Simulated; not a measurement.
# S6B2Tl2, PBE: a self-consistent calculation at fixed positions

Program: an electronic-structure code (development build), plane waves with its own PAW datasets. The cell is a known structure type with other elements put in, then strained and with its atoms displaced. It was generated, and needn't be a real material.

## Input

Lengths are in Å, energies in eV and positions fractional. Keys for the starting density, mixing and convergence are left out.

```yaml
crystal:
  lattice:
    - [-2.758193, 0.00032, 6.204031]
    - [5.920019, 0.00779, -0.024448]
    - [1.588562, 5.833769, 3.093479]
  atoms:
    - { symbol: S, position: [0.094893, 0.086445, 0.881497] }
    - { symbol: S, position: [0.929006, 0.462147, 0.12324] }
    - { symbol: B, position: [0.700059, 0.804699, 0.07251] }
    - { symbol: B, position: [0.789188, 0.355629, 0.947246] }
    - { symbol: S, position: [0.502561, 0.93078, 0.123362] }
    - { symbol: S, position: [0.627041, 0.538057, 0.900106] }
    - { symbol: S, position: [0.680564, 0.592114, 0.317814] }
    - { symbol: S, position: [0.004884, 0.437685, 0.685247] }
    - { symbol: Tl, position: [0.095122, 0.075539, 0.348748] }
    - { symbol: Tl, position: [0.456188, 0.943568, 0.665404] }
kpoints:
  mp_grid: { grid: [4, 4, 3], shift: [0.5, 0.5, 0.5] }
magnetization:
  spin_polarized: false
scf:
  occupations: { method: fermi_dirac }
  lower_state_search: "off"
hamiltonian:
  pseudopotentials: { kind: paw }
  xc: pbe
basis:
  ecutwfc: 420
```

## Result

- Free energy: -28613.9984 eV per cell, -2861.3998 eV per atom (its zero depends on the PAW datasets)
- Energy extrapolated to zero smearing: -28613.9922 eV per cell
- Valence electrons: 68
- k-points at the start of the run: 24
- Spin: not polarised

Electrons near each atom are the smooth valence density's integral over a sphere (radii in Å: S 1.32, B 1.15, Tl 1.40). The spheres may overlap, only waves up to 11 Å⁻¹ are summed, and the values aren't ionic charges.

| Atom | Electrons |
|---|---|
| S 1 | 5.11 |
| S 2 | 5.41 |
| B 3 | 3.28 |
| B 4 | 3.58 |
| S 5 | 5.55 |
| S 6 | 5.42 |
| S 7 | 5.47 |
| S 8 | 5.45 |
| Tl 9 | 11.13 |
| Tl 10 | 11.14 |

Long-wave Fourier components of the smooth valence density, as its integral over the cell times exp(-iG·r), in electrons:

| h k l | d, Å | Re | Im |
|---|---|---|---|
| 0 0 1 | 5.830 | 3.22 | -0.29 |
| 1 0 1 | 5.472 | 1.88 | 1.49 |
| 1 0 0 | 5.466 | 1.20 | 2.63 |
| 1 -1 0 | 5.281 | -0.70 | -2.14 |
| 0 1 1 | 4.905 | -8.26 | 0.42 |
| 0 1 0 | 4.894 | 9.07 | -0.44 |
| 1 -1 -1 | 3.917 | 1.33 | 12.0 |
| 1 -1 1 | 3.911 | -2.49 | -12.7 |
| 1 1 1 | 3.432 | -1.41 | -3.94 |
| 1 0 2 | 3.294 | 1.12 | 13.7 |
| 1 0 -1 | 3.290 | -2.59 | 13.0 |
| 2 -1 0 | 3.213 | 11.5 | -1.89 |
| 2 -1 1 | 3.212 | -10.9 | -0.85 |
| 0 1 2 | 3.159 | 3.34 | -1.20 |

This state isn't known to be the ground state.
